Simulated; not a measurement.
# O3CoLa, r2SCAN +U with spin-orbit coupling: a self-consistent calculation at fixed positions

Program: an electronic-structure code (development build), plane waves with its own PAW datasets. The cell is a known structure type with other elements put in, then strained and with its atoms displaced. It was generated, and needn't be a real material.

## Input

Lengths are in Å, energies in eV and positions fractional. Keys for the starting density, mixing and convergence are left out.

```yaml
crystal:
  lattice:
    - [3.866469, -0.103448, -0.03693]
    - [-0.103448, 3.821653, 0.095115]
    - [-0.03693, 0.095115, 3.671735]
  atoms:
    - { symbol: O, position: [0.466786, 0.472668, 0.049138] }
    - { symbol: O, position: [0.058189, 0.546628, 0.48925] }
    - { symbol: O, position: [0.487695, 0.002667, 0.403583] }
    - { symbol: Co, position: [0.520712, 0.50034, 0.506529] }
    - { symbol: La, position: [0.033539, 0.011191, 0.003782] }
kpoints:
  mp_grid: { grid: [5, 5, 5], shift: [0.0, 0.0, 0.5] }
magnetization:
  noncollinear: true
  spin_orbit: true
scf:
  occupations: { method: gaussian, width: 0.0454 }
hamiltonian:
  pseudopotentials: { kind: paw_fr }
  xc: r2scan
  hubbard:
    projectors: all-electron-ortho-atomic
    sites: [{ species: La, l: f, u: 2.25, j: 0.52 }]
basis:
  ecutwfc: 500
```

## Result

- Free energy: -13089.4317 eV per cell, -2617.8863 eV per atom (its zero depends on the PAW datasets)
- Energy extrapolated to zero smearing: -13089.4317 eV per cell
- Valence electrons: 46
- k-points at the start of the run: 63
- Spin: spinor wavefunctions, with every site's spin moment under 0.01 μB

Electrons near each atom are the smooth valence density's integral over a sphere (radii in Å: O 0.95, Co 1.39, La 1.40). The spheres may overlap, only waves up to 11 Å⁻¹ are summed, and the values aren't ionic charges.

| Atom | Electrons |
|---|---|
| O 1 | 5.87 |
| O 2 | 5.78 |
| O 3 | 5.77 |
| Co 4 | 18.20 |
| La 5 | 8.26 |

Eigenvalues of the Hubbard occupation matrices (spin and orbital together):

- La 5 4f: 0.01 0.01 0.01 0.01 0.01 0.01 0.01 0.01 0.02 0.02 0.02 0.02 0.03 0.03

Long-wave Fourier components of the smooth valence density, as the integral over the cell of the density times exp(-iG·r), in electrons:

| h k l | d, Å | Re | Im |
|---|---|---|---|
| 1 0 0 | 3.862 | -13.4 | -2.70 |
| 0 1 0 | 3.814 | -13.0 | 0.16 |
| 0 0 1 | 3.668 | -12.5 | -4.28 |
| 1 -1 0 | 2.789 | 11.1 | -1.96 |
| 0 1 1 | 2.712 | 11.5 | -3.57 |
| 1 0 -1 | 2.683 | 11.0 | -4.08 |
| 1 1 0 | 2.644 | 11.0 | 1.43 |
| 1 0 1 | 2.636 | 9.63 | 1.49 |
| 0 1 -1 | 2.580 | 11.3 | -0.62 |
| 1 -1 -1 | 2.275 | 1.69 | -0.37 |
| 1 -1 1 | 2.169 | 1.05 | 2.72 |
| 1 1 1 | 2.168 | 0.59 | 1.69 |
| 1 1 -1 | 2.122 | -0.46 | -1.33 |
| 2 0 0 | 1.931 | 17.7 | -3.22 |

This state isn't known to be the ground state.
